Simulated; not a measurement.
# BaO8P2, ωPBEh: a self-consistent calculation at fixed positions

Program: an electronic-structure code (development build), plane waves with its own PAW datasets. The system is an isolated atom, molecule or cluster in a periodic box.

## Input

Lengths are in Å, energies in eV and positions fractional. Keys for the starting density, mixing and convergence are left out.

```yaml
crystal:
  lattice:
    - [19.327974, 0.0, 0.0]
    - [0.0, 17.272768, 0.0]
    - [0.0, 0.0, 15.735326]
  atoms:
    - { symbol: Ba, position: [0.490226233, 0.480274649, 0.365845731] }
    - { symbol: O, position: [0.584580539, 0.46756026, 0.500669529] }
    - { symbol: P, position: [0.620033169, 0.406404152, 0.544812759] }
    - { symbol: O, position: [0.612934284, 0.333281962, 0.50636134] }
    - { symbol: O, position: [0.400178782, 0.592484788, 0.391465076] }
    - { symbol: P, position: [0.376769108, 0.59389936, 0.489419674] }
    - { symbol: O, position: [0.414635007, 0.528548979, 0.52953519] }
    - { symbol: O, position: [0.702156991, 0.425641907, 0.539289706] }
    - { symbol: O, position: [0.297843009, 0.573756051, 0.492418229] }
    - { symbol: O, position: [0.387551212, 0.666718038, 0.523325366] }
    - { symbol: O, position: [0.601131629, 0.403200184, 0.634154269] }
kpoints:
  mp_grid: { grid: [1, 1, 1], shift: [0, 0, 0] }
magnetization:
  spin_polarized: false
scf:
  occupations: { method: fermi_dirac }
hamiltonian:
  pseudopotentials: { kind: paw }
  xc: wpbeh
basis:
  ecutwfc: 420
```

## Result

- Free energy: -11993.5989 eV per cell, -1090.3272 eV per atom (its zero depends on the PAW datasets)
- Valence electrons: 68
- k-points at the start of the run: 1
- Spin: not polarised

Electrons near each atom are the smooth valence density's integral over a sphere (radii in Å: Ba 1.40, O 0.95, P 1.39). The spheres may overlap, only waves up to 11 Å⁻¹ are summed, and the values aren't ionic charges.

| Atom | Electrons |
|---|---|
| Ba 1 | 7.24 |
| O 2 | 5.96 |
| P 3 | 11.16 |
| O 4 | 5.87 |
| O 5 | 5.75 |
| P 6 | 10.50 |
| O 7 | 5.81 |
| O 8 | 5.53 |
| O 9 | 5.60 |
| O 10 | 5.91 |
| O 11 | 5.78 |

Long-wave Fourier components of the smooth valence density, as its integral over the cell times exp(-iG·r), in electrons:

| h k l | d, Å | Re | Im |
|---|---|---|---|
| 1 0 0 | 19.328 | -48.8 | -0.61 |
| 0 1 0 | 17.273 | -55.5 | -1.25 |
| 0 0 1 | 15.735 | -59.9 | -1.18 |
| 1 1 0 | 12.879 | 60.6 | 1.85 |
| 1 -1 0 | 12.879 | 19.3 | -0.51 |
| 1 0 1 | 12.203 | 34.9 | 3.70 |
| 1 0 -1 | 12.203 | 49.1 | -1.75 |
| 0 1 1 | 11.632 | 53.3 | 2.48 |
| 0 1 -1 | 11.632 | 43.5 | -1.66 |
| 1 1 1 | 9.966 | -50.2 | -2.86 |
| 1 1 -1 | 9.966 | -55.6 | 0.00 |
| 1 -1 1 | 9.966 | -5.66 | -5.58 |
| 1 -1 -1 | 9.966 | -24.3 | 4.70 |
| 2 0 0 | 9.664 | 9.83 | 1.07 |

This state isn't known to be the ground state.
